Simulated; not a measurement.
# BeK4As2, PBE: a self-consistent calculation at fixed positions

Program: an electronic-structure code (development build), plane waves with its own PAW datasets. The cell is strained, with displaced atoms. It was generated, and needn't be a real material.

## Input

Lengths are in Å, energies in eV and positions fractional. Keys for the starting density, mixing and convergence are left out.

```yaml
crystal:
  lattice:
    - [2.908699, 5.138512, -0.027765]
    - [-2.81502, 5.084426, 0.021722]
    - [-0.106146, -3.412925, 8.996489]
  atoms:
    - { symbol: Be, position: [0.011406, 0.038634, 0.007988] }
    - { symbol: K, position: [0.373411, 0.376532, 0.112271] }
    - { symbol: K, position: [0.644632, 0.588885, 0.867657] }
    - { symbol: As, position: [0.023895, 0.101367, 0.21592] }
    - { symbol: As, position: [0.900161, 0.896976, 0.729259] }
    - { symbol: K, position: [0.226434, 0.158485, 0.603805] }
    - { symbol: K, position: [0.828596, 0.739948, 0.391952] }
kpoints:
  mp_grid: { grid: [4, 4, 2], shift: [0.5, 0.5, 0.5] }
magnetization:
  spin_polarized: false
scf:
  occupations: { method: fermi_dirac }
  lower_state_search: "off"
hamiltonian:
  pseudopotentials: { kind: paw }
  xc: pbe
basis:
  ecutwfc: 420
```

## Result

- Free energy: -15958.0716 eV per cell, -2279.7245 eV per atom (its zero depends on the PAW datasets)
- Energy extrapolated to zero smearing: -15958.0700 eV per cell
- Valence electrons: 68
- k-points at the start of the run: 16
- Spin: not polarised

Electrons near each atom are the smooth valence density's integral over a sphere (radii in Å: Be 1.31, K 1.40, As 1.40). The spheres may overlap, only waves up to 11 Å⁻¹ are summed, and the values aren't ionic charges.

| Atom | Electrons |
|---|---|
| Be 1 | 1.99 |
| K 2 | 7.83 |
| K 3 | 7.83 |
| As 4 | 14.16 |
| As 5 | 13.89 |
| K 6 | 7.83 |
| K 7 | 7.84 |

Long-wave Fourier components of the smooth valence density, as its integral over the cell times exp(-iG·r), in electrons:

| h k l | d, Å | Re | Im |
|---|---|---|---|
| 0 0 1 | 8.993 | 1.83 | 0.79 |
| 1 1 -1 | 5.022 | 19.5 | 1.98 |
| 1 0 0 | 4.934 | 19.8 | 5.36 |
| 0 1 0 | 4.885 | 14.5 | -0.31 |
| 1 1 0 | 4.778 | 3.37 | 1.18 |
| 1 0 -1 | 4.740 | 1.40 | 2.74 |
| 0 1 -1 | 4.629 | 4.95 | -6.12 |
| 0 0 2 | 4.497 | -19.1 | -8.57 |
| 1 1 -2 | 4.075 | -17.9 | 2.41 |
| 0 1 1 | 4.020 | -20.0 | -3.15 |
| 1 0 1 | 4.005 | -14.8 | -4.13 |
| 1 0 -2 | 3.709 | 0.67 | -1.66 |
| 1 1 1 | 3.709 | 3.50 | -5.15 |
| 0 1 -2 | 3.624 | 2.99 | 8.80 |

This state isn't known to be the ground state.
